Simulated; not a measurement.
# SiSbTeSe2, r2SCAN: a self-consistent calculation at fixed positions

Program: an electronic-structure code (development build), plane waves with its own PAW datasets. The cell is a crystal's, with a point defect. It was generated, and needn't be a real material.

## Input

Lengths are in Å, energies in eV and positions fractional. Keys for the starting density, mixing and convergence are left out.

```yaml
crystal:
  lattice:
    - [1.975025, 3.444473, 0.035554]
    - [-2.029431, 3.475884, -0.021003]
    - [0.153361, -2.2867, 9.516256]
  atoms:
    - { symbol: Si, position: [0.373515, 0.404444, 0.157768] }
    - { symbol: Sb, position: [0.593811, 0.666458, 0.829681] }
    - { symbol: Te, position: [0.263246, 0.141478, 0.619135] }
    - { symbol: Se, position: [0.751942, 0.780605, 0.345017] }
    - { symbol: Se, position: [0.007394, 0.021262, 0.989267] }
kpoints:
  mp_grid: { grid: [5, 5, 2], shift: [0.0, 0.5, 0.0] }
magnetization:
  spin_polarized: false
scf:
  occupations: { method: methfessel_paxton, width: 0.014 }
  lower_state_search: "off"
hamiltonian:
  pseudopotentials: { kind: paw }
  xc: r2scan
basis:
  ecutwfc: 500
```

## Result

- Free energy: -25088.2104 eV per cell, -5017.6421 eV per atom (its zero depends on the PAW datasets)
- Energy extrapolated to zero smearing: -25088.2103 eV per cell
- Valence electrons: 67
- k-points at the start of the run: 26
- Spin: not polarised

Electrons near each atom are the smooth valence density's integral over a sphere (radii in Å: Si 1.40, Sb 1.40, Te 1.40, Se 1.40). The spheres may overlap, only waves up to 11 Å⁻¹ are summed, and the values aren't ionic charges.

| Atom | Electrons |
|---|---|
| Si 1 | 2.71 |
| Sb 2 | 13.03 |
| Te 3 | 14.00 |
| Se 4 | 14.74 |
| Se 5 | 15.08 |

Long-wave Fourier components of the smooth valence density, as its integral over the cell times exp(-iG·r), in electrons:

| h k l | d, Å | Re | Im |
|---|---|---|---|
| 0 0 1 | 9.518 | 4.22 | 7.93 |
| 0 0 2 | 4.759 | 1.99 | 9.60 |
| 0 1 0 | 3.454 | 14.5 | 9.53 |
| 1 1 -1 | 3.433 | 8.38 | -6.82 |
| 1 0 0 | 3.428 | 2.00 | 5.33 |
| 0 1 -1 | 3.407 | -4.52 | 1.51 |
| 1 1 0 | 3.366 | -8.78 | -13.8 |
| 1 0 -1 | 3.325 | -3.29 | 8.57 |
| 0 0 3 | 3.173 | 17.9 | 6.62 |
| 1 0 1 | 3.133 | 18.3 | -3.63 |
| 1 1 -2 | 3.108 | 13.2 | 2.64 |
| 0 1 1 | 3.107 | 9.57 | 1.19 |
| 0 1 -2 | 3.007 | 36.9 | -4.23 |
| 1 1 1 | 2.965 | 35.8 | 0.58 |

This state isn't known to be the ground state.
